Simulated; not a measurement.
# Ru8Si7BGd8, RPBE: a self-consistent calculation at fixed positions

Program: an electronic-structure code (development build), plane waves with its own PAW datasets. The cell is a crystal's, with a point defect. It was generated, and needn't be a real material.

## Input

Lengths are in Å, energies in eV and positions fractional. Keys for the starting density, mixing and convergence are left out.

```yaml
crystal:
  lattice:
    - [4.239637, -0.064483, -6.661956]
    - [-0.074894, 8.369343, 0.03426]
    - [4.220888, -0.010412, 6.650076]
  atoms:
    - { symbol: Ru, position: [0.376469, 0.132875, 0.370145] }
    - { symbol: Ru, position: [0.36117, 0.613646, 0.337677] }
    - { symbol: Ru, position: [0.889751, 0.112495, 0.879014] }
    - { symbol: Ru, position: [0.860631, 0.633439, 0.899576] }
    - { symbol: Ru, position: [0.106151, 0.37668, 0.114563] }
    - { symbol: Ru, position: [0.129234, 0.872173, 0.13331] }
    - { symbol: Ru, position: [0.626468, 0.366388, 0.624492] }
    - { symbol: Ru, position: [0.634909, 0.884824, 0.652526] }
    - { symbol: Si, position: [0.041496, 0.134214, 0.219553] }
    - { symbol: Si, position: [0.046068, 0.639869, 0.21375] }
    - { symbol: Si, position: [0.545019, 0.125578, 0.711523] }
    - { symbol: B, position: [0.522899, 0.641729, 0.708874] }
    - { symbol: Si, position: [0.482625, 0.382989, 0.280706] }
    - { symbol: Si, position: [0.449971, 0.881457, 0.29748] }
    - { symbol: Si, position: [0.955757, 0.367961, 0.778308] }
    - { symbol: Si, position: [0.938362, 0.866413, 0.779228] }
    - { symbol: Gd, position: [0.284458, 0.116497, 0.97093] }
    - { symbol: Gd, position: [0.297348, 0.634516, 0.94802] }
    - { symbol: Gd, position: [0.792531, 0.152464, 0.474411] }
    - { symbol: Gd, position: [0.790233, 0.619508, 0.460958] }
    - { symbol: Gd, position: [0.22335, 0.391459, 0.543531] }
    - { symbol: Gd, position: [0.197027, 0.855075, 0.511571] }
    - { symbol: Gd, position: [0.733743, 0.371769, 0.035754] }
    - { symbol: Gd, position: [0.717623, 0.88639, 0.054361] }
kpoints:
  mp_grid: { grid: [3, 2, 3], shift: [0.0, 0.5, 0.0] }
magnetization:
  spin_polarized: false
scf:
  occupations: { method: fermi_dirac }
  lower_state_search: "off"
hamiltonian:
  pseudopotentials: { kind: paw }
  xc: rpbe
basis:
  ecutwfc: 420
```

## Result

- Free energy: -126419.0413 eV per cell, -5267.4601 eV per atom (its zero depends on the PAW datasets)
- Energy extrapolated to zero smearing: -126415.7403 eV per cell
- Valence electrons: 303
- k-points at the start of the run: 9
- Spin: not polarised

Electrons near each atom are the smooth valence density's integral over a sphere (radii in Å: Ru 1.40, Si 1.40, B 1.15, Gd 1.40). The spheres may overlap, only waves up to 11 Å⁻¹ are summed, and the values aren't ionic charges.

| Atom | Electrons |
|---|---|
| Ru 1 | 15.48 |
| Ru 2 | 15.52 |
| Ru 3 | 15.58 |
| Ru 4 | 15.41 |
| Ru 5 | 15.47 |
| Ru 6 | 15.64 |
| Ru 7 | 15.45 |
| Ru 8 | 15.55 |
| Si 9 | 3.86 |
| Si 10 | 4.30 |
| Si 11 | 3.96 |
| B 12 | 2.40 |
| Si 13 | 3.75 |
| Si 14 | 3.89 |
| Si 15 | 3.79 |
| Si 16 | 4.12 |
| Gd 17 | 15.92 |
| Gd 18 | 15.85 |
| Gd 19 | 15.96 |
| Gd 20 | 15.86 |
| Gd 21 | 15.88 |
| Gd 22 | 15.93 |
| Gd 23 | 15.98 |
| Gd 24 | 15.91 |

Long-wave Fourier components of the smooth valence density, as the integral over the cell of the density times exp(-iG·r), in electrons:

| h k l | d, Å | Re | Im |
|---|---|---|---|
| 0 1 0 | 8.368 | -1.15 | -0.41 |
| 1 0 0 | 7.149 | 5.93 | 1.86 |
| 0 0 1 | 7.131 | 5.08 | -5.07 |
| 1 0 -1 | 6.656 | 70.1 | 3.65 |
| 1 -1 0 | 5.488 | -5.46 | 0.16 |
| 0 1 -1 | 5.456 | 2.21 | 2.45 |
| 0 1 1 | 5.399 | 7.26 | 6.07 |
| 1 1 0 | 5.384 | 6.03 | 2.70 |
| 1 -1 -1 | 5.230 | 10.3 | 2.55 |
| 1 1 -1 | 5.189 | -1.93 | -7.67 |
| 1 0 1 | 4.230 | -4.43 | -0.72 |
| 0 2 0 | 4.184 | -2.98 | 0.52 |
| 2 0 -1 | 3.934 | -0.90 | 5.90 |
| 1 0 -2 | 3.925 | 4.43 | 5.19 |

This state isn't known to be the ground state. Spin polarisation was switched off, and a magnetic state may lie much lower.
